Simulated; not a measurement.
# TaCuN2, a composed functional: a self-consistent calculation at fixed positions

Program: an electronic-structure code (development build), plane waves with its own PAW datasets. The cell is strained, with displaced atoms. It was generated, and needn't be a real material.

## Input

Lengths are in Å, energies in eV and positions fractional. Keys for the starting density, mixing and convergence are left out.

```yaml
crystal:
  lattice:
    - [3.163262, -0.017378, -0.020402]
    - [-1.59668, 2.824786, -0.020808]
    - [-0.027782, -1.943761, 5.995788]
  atoms:
    - { symbol: Ta, position: [0.513028, 0.992918, 0.485808], spin: 0.0 }
    - { symbol: Cu, position: [0.03351, 0.053145, 0.005179], spin: 1.0 }
    - { symbol: "N", position: [0.15269, 0.309071, 0.339038], spin: 0.0 }
    - { symbol: "N", position: [0.860127, 0.709963, 0.636123], spin: 0.0 }
kpoints:
  mp_grid: { grid: [4, 4, 2], shift: [0, 0, 0] }
magnetization:
  spin_polarized: true
scf:
  occupations: { method: fermi_dirac }
hamiltonian:
  pseudopotentials: { kind: paw }
  xc:
    exchange: pbe
    correlation: pbe
    exx: { coeff: 0.162, omega: 0.327 }
basis:
  ecutwfc: 420
```

## Result

The hybrid ran on the mesh above. Its free energy and density were then corrected to a 7×7×3 mesh, by adding the change that a PBE run showed between the two meshes.

- Free energy: -17325.3352 eV per cell, -4331.3338 eV per atom (its zero depends on the PAW datasets)
- Valence electrons: 42
- k-points at the start of the run: 20
- Spin: collinear, with every site's spin moment under 0.01 μB

Electrons near each atom are the smooth valence density's integral over a sphere (radii in Å: Ta 1.40, Cu 1.40, N 1.02). The spheres may overlap, only waves up to 11 Å⁻¹ are summed, and the values aren't ionic charges.

| Atom | Electrons |
|---|---|
| Ta 1 | 11.91 |
| Cu 2 | 18.35 |
| N 3 | 5.19 |
| N 4 | 5.10 |

Long-wave Fourier components of the smooth valence density, as its integral over the cell times exp(-iG·r), in electrons:

| h k l | d, Å | Re | Im |
|---|---|---|---|
| 0 0 1 | 5.974 | 1.60 | -1.93 |
| 0 0 2 | 2.987 | 18.8 | -0.14 |
| 0 1 -1 | 2.791 | 13.8 | -4.79 |
| 1 -1 0 | 2.738 | 11.8 | 2.54 |
| 1 0 0 | 2.704 | 11.8 | -2.60 |
| 0 1 0 | 2.669 | 16.6 | -4.15 |
| 1 -1 1 | 2.647 | 21.1 | 1.22 |
| 1 0 -1 | 2.641 | 20.6 | -3.55 |
| 0 1 -2 | 2.408 | 12.9 | -3.09 |
| 1 -1 -1 | 2.357 | 11.8 | 1.31 |
| 1 0 1 | 2.318 | 11.6 | -3.24 |
| 1 0 -2 | 2.203 | 3.52 | 0.22 |
| 1 -1 2 | 2.192 | 3.42 | -0.35 |
| 0 1 1 | 2.191 | 4.60 | -4.99 |

This state isn't known to be the ground state.
